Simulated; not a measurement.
# N7Be4HSi4, a composed functional: a self-consistent calculation at fixed positions

Program: an electronic-structure code (development build), plane waves with its own PAW datasets. The cell is a crystal's, with a point defect. It was generated, and needn't be a real material.

## Input

Lengths are in Å, energies in eV and positions fractional. Keys for the starting density, mixing and convergence are left out.

```yaml
crystal:
  lattice:
    - [5.162603, -0.001268, 0.063113]
    - [-0.001464, 5.821102, -0.016418]
    - [0.059271, -0.013353, 4.772636]
  atoms:
    - { symbol: "N", position: [0.093567, 0.128584, 0.369266] }
    - { symbol: "N", position: [0.905101, 0.870745, 0.869042] }
    - { symbol: "N", position: [0.428256, 0.609655, 0.902952] }
    - { symbol: "N", position: [0.577736, 0.368728, 0.400162] }
    - { symbol: Be, position: [0.085529, 0.623723, 0.988504] }
    - { symbol: Be, position: [0.894353, 0.371461, 0.490955] }
    - { symbol: Be, position: [0.406716, 0.132239, 0.524813] }
    - { symbol: Be, position: [0.568724, 0.874441, 0.997965] }
    - { symbol: "N", position: [0.084482, 0.635952, 0.368723] }
    - { symbol: "N", position: [0.918436, 0.357962, 0.865768] }
    - { symbol: "N", position: [0.39397, 0.123956, 0.890089] }
    - { symbol: H, position: [0.546502, 0.873953, 0.37207] }
    - { symbol: Si, position: [0.080606, 0.090519, 0.975441] }
    - { symbol: Si, position: [0.938855, 0.908128, 0.478526] }
    - { symbol: Si, position: [0.422989, 0.630872, 0.507848] }
    - { symbol: Si, position: [0.558954, 0.376964, 0.039115] }
kpoints:
  mp_grid: { grid: [4, 3, 4], shift: [0.5, 0.5, 0.5] }
magnetization:
  spin_polarized: false
scf:
  occupations: { method: fermi_dirac }
  lower_state_search: "off"
hamiltonian:
  pseudopotentials: { kind: paw }
  xc: { exchange: r2scan, correlation: pbesol }
total_charge: -1
basis:
  ecutwfc: 500
```

## Result

- Free energy: -5660.3505 eV per cell, -353.7719 eV per atom (its zero depends on the PAW datasets)
- Energy extrapolated to zero smearing: -5660.2974 eV per cell
- Valence electrons: 61
- k-points at the start of the run: 24
- Spin: not polarised

Electrons near each atom are the smooth valence density's integral over a sphere (radii in Å: N 1.02, Be 1.31, H 0.66, Si 1.40). The spheres may overlap, only waves up to 11 Å⁻¹ are summed, and the values aren't ionic charges.

| Atom | Electrons |
|---|---|
| N 1 | 5.38 |
| N 2 | 5.31 |
| N 3 | 5.33 |
| N 4 | 5.36 |
| Be 5 | 2.90 |
| Be 6 | 3.05 |
| Be 7 | 2.95 |
| Be 8 | 2.74 |
| N 9 | 5.16 |
| N 10 | 5.11 |
| N 11 | 5.35 |
| H 12 | 0.70 |
| Si 13 | 5.69 |
| Si 14 | 5.23 |
| Si 15 | 4.55 |
| Si 16 | 5.24 |

Long-wave Fourier components of the smooth valence density, as its integral over the cell times exp(-iG·r), in electrons:

| h k l | d, Å | Re | Im |
|---|---|---|---|
| 0 1 0 | 5.821 | -1.50 | -2.94 |
| 1 0 0 | 5.161 | 2.78 | -2.85 |
| 0 0 1 | 4.771 | 2.44 | 1.85 |
| 1 -1 0 | 3.863 | 4.47 | -3.32 |
| 1 1 0 | 3.861 | 5.83 | 0.37 |
| 0 1 -1 | 3.700 | 2.12 | -1.43 |
| 0 1 1 | 3.680 | 0.76 | 1.55 |
| 1 0 1 | 3.547 | -3.96 | -0.82 |
| 1 0 -1 | 3.462 | -0.13 | 1.59 |
| 1 -1 1 | 3.035 | -1.51 | 2.18 |
| 1 1 1 | 3.023 | -1.27 | -3.28 |
| 1 1 -1 | 2.980 | -3.42 | 0.85 |
| 1 -1 -1 | 2.970 | 2.43 | 1.80 |
| 0 2 0 | 2.910 | -0.50 | -2.66 |

This state isn't known to be the ground state.
